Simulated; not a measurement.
# Li6P2, a composed functional: a self-consistent calculation at fixed positions

Program: an electronic-structure code (development build), plane waves with its own PAW datasets. The cell matches entry 2212780 of the Crystallography Open Database, at 0.999 times its volume per atom.

## Input

Lengths are in Å, energies in eV and positions fractional. Keys for the starting density, mixing and convergence are left out.

```yaml
crystal:
  lattice:
    - [4.227508, 0.0, 0.0]
    - [-2.113754, 3.661134, 0.0]
    - [0.0, 0.0, 7.554648]
  atoms:
    - { symbol: Li, position: [0.0, 0.0, 0.25] }
    - { symbol: Li, position: [0.0, 0.0, 0.75] }
    - { symbol: Li, position: [0.3333, 0.6667, 0.5839] }
    - { symbol: Li, position: [0.6666, 0.3333, 0.0839] }
    - { symbol: Li, position: [0.3333, 0.6667, 0.9161] }
    - { symbol: Li, position: [0.6667, 0.3334, 0.4161] }
    - { symbol: P, position: [0.3333, 0.6667, 0.25] }
    - { symbol: P, position: [0.6666, 0.3333, 0.75] }
kpoints:
  mp_grid: { grid: [3, 3, 2], shift: [0, 0, 0] }
magnetization:
  spin_polarized: false
scf:
  occupations: { method: fermi_dirac }
hamiltonian:
  pseudopotentials: { kind: paw }
  xc:
    exchange: hjs_pbesol
    correlation: pbesol
    exx: { coeff: 0.152, omega: 0.239 }
basis:
  ecutwfc: 420
```

## Result

The hybrid ran on the mesh above. Its free energy and density were then corrected to a 5×5×3 mesh, by adding the change that a PBEsol run showed between the two meshes.

- Free energy: -2712.2930 eV per cell, -339.0366 eV per atom (its zero depends on the PAW datasets)
- Valence electrons: 28
- k-points at the start of the run: 10
- Spin: not polarised

Electrons near each atom are the smooth valence density's integral over a sphere (radii in Å: Li 1.40, P 1.39). The spheres may overlap, only waves up to 11 Å⁻¹ are summed, and the values aren't ionic charges.

| Atom | Electrons |
|---|---|
| Li 1 | 2.97 |
| Li 2 | 2.97 |
| Li 3 | 2.79 |
| Li 4 | 2.79 |
| Li 5 | 2.79 |
| Li 6 | 2.79 |
| P 7 | 4.52 |
| P 8 | 4.52 |

Long-wave Fourier components of the smooth valence density, as its integral over the cell times exp(-iG·r), in electrons:

| h k l | d, Å | Re | Im |
|---|---|---|---|
| 0 0 2 | 3.777 | -5.78 | 0.00 |
| 0 1 0 | 3.661 | -2.72 | 0.00 |
| 1 0 0 | 3.661 | -2.72 | 0.00 |
| 1 -1 0 | 3.661 | -2.72 | 0.00 |
| 0 1 1 | 3.295 | 0.47 | 0.00 |
| 0 1 -1 | 3.295 | -0.47 | 0.00 |
| 1 0 1 | 3.295 | -0.47 | 0.00 |
| 1 0 -1 | 3.295 | 0.47 | 0.00 |
| 1 -1 1 | 3.295 | 0.47 | 0.00 |
| 1 -1 -1 | 3.295 | -0.47 | 0.00 |
| 0 1 2 | 2.629 | -3.98 | 0.00 |
| 0 1 -2 | 2.629 | -3.99 | 0.00 |
| 1 0 2 | 2.629 | -3.98 | 0.00 |
| 1 0 -2 | 2.629 | -3.99 | 0.00 |

This state isn't known to be the ground state.
